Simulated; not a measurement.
# Te2Dy6Fe, PBE: a self-consistent calculation at fixed positions

Program: an electronic-structure code (development build), plane waves with its own PAW datasets. The cell is strained, with displaced atoms. It was generated, and needn't be a real material.

## Input

Lengths are in Å, energies in eV and positions fractional. Keys for the starting density, mixing and convergence are left out.

```yaml
crystal:
  lattice:
    - [8.464243, 0.044766, 0.182583]
    - [-4.193353, 7.489922, -0.073704]
    - [0.088913, 0.009889, 3.962229]
  atoms:
    - { symbol: Te, position: [0.372753, 0.699592, 0.962112] }
    - { symbol: Te, position: [0.690498, 0.308622, 0.990353] }
    - { symbol: Dy, position: [0.552238, 0.989099, 0.460859] }
    - { symbol: Dy, position: [0.364408, 0.362039, 0.466192] }
    - { symbol: Dy, position: [0.042933, 0.595, 0.43869] }
    - { symbol: Fe, position: [0.993228, 0.004348, 0.500764] }
    - { symbol: Dy, position: [0.230656, 0.987222, 0.917905] }
    - { symbol: Dy, position: [0.766741, 0.729032, 0.038409] }
    - { symbol: Dy, position: [0.966999, 0.251676, 0.986129] }
kpoints:
  mp_grid: { grid: [3, 3, 5], shift: [0.5, 0.0, 0.5] }
magnetization:
  spin_polarized: false
scf:
  occupations: { method: fermi_dirac }
  lower_state_search: "off"
hamiltonian:
  pseudopotentials: { kind: paw }
  xc: pbe
basis:
  ecutwfc: 420
```

## Result

- Free energy: -82055.2630 eV per cell, -9117.2514 eV per atom (its zero depends on the PAW datasets)
- Energy extrapolated to zero smearing: -82053.0211 eV per cell
- Valence electrons: 168
- k-points at the start of the run: 23
- Spin: not polarised

Electrons near each atom are the smooth valence density's integral over a sphere (radii in Å: Te 1.40, Dy 1.40, Fe 1.40). The spheres may overlap, only waves up to 11 Å⁻¹ are summed, and the values aren't ionic charges.

| Atom | Electrons |
|---|---|
| Te 1 | 14.27 |
| Te 2 | 14.31 |
| Dy 3 | 18.00 |
| Dy 4 | 17.86 |
| Dy 5 | 17.93 |
| Fe 6 | 15.42 |
| Dy 7 | 17.99 |
| Dy 8 | 17.87 |
| Dy 9 | 18.06 |

Long-wave Fourier components of the smooth valence density, as the integral over the cell of the density times exp(-iG·r), in electrons:

| h k l | d, Å | Re | Im |
|---|---|---|---|
| 0 1 0 | 7.512 | 12.4 | -1.27 |
| 1 0 0 | 7.403 | 10.1 | -5.18 |
| 1 -1 0 | 7.338 | -3.60 | 0.32 |
| 1 1 0 | 4.329 | -0.26 | -4.79 |
| 1 -2 0 | 4.290 | 0.45 | -4.26 |
| 2 -1 0 | 4.229 | 5.00 | -3.69 |
| 0 0 1 | 3.959 | 8.98 | -3.82 |
| 0 2 0 | 3.756 | -1.41 | 1.91 |
| 2 0 0 | 3.701 | 11.3 | 8.05 |
| 2 -2 0 | 3.669 | 28.6 | -12.1 |
| 1 0 1 | 3.552 | 11.0 | 15.7 |
| 1 -1 1 | 3.538 | -0.57 | -1.09 |
| 0 1 1 | 3.509 | -0.20 | 12.2 |
| 0 1 -1 | 3.496 | -6.40 | -6.26 |

This state isn't known to be the ground state. Spin polarisation was switched off, and a magnetic state may lie much lower.
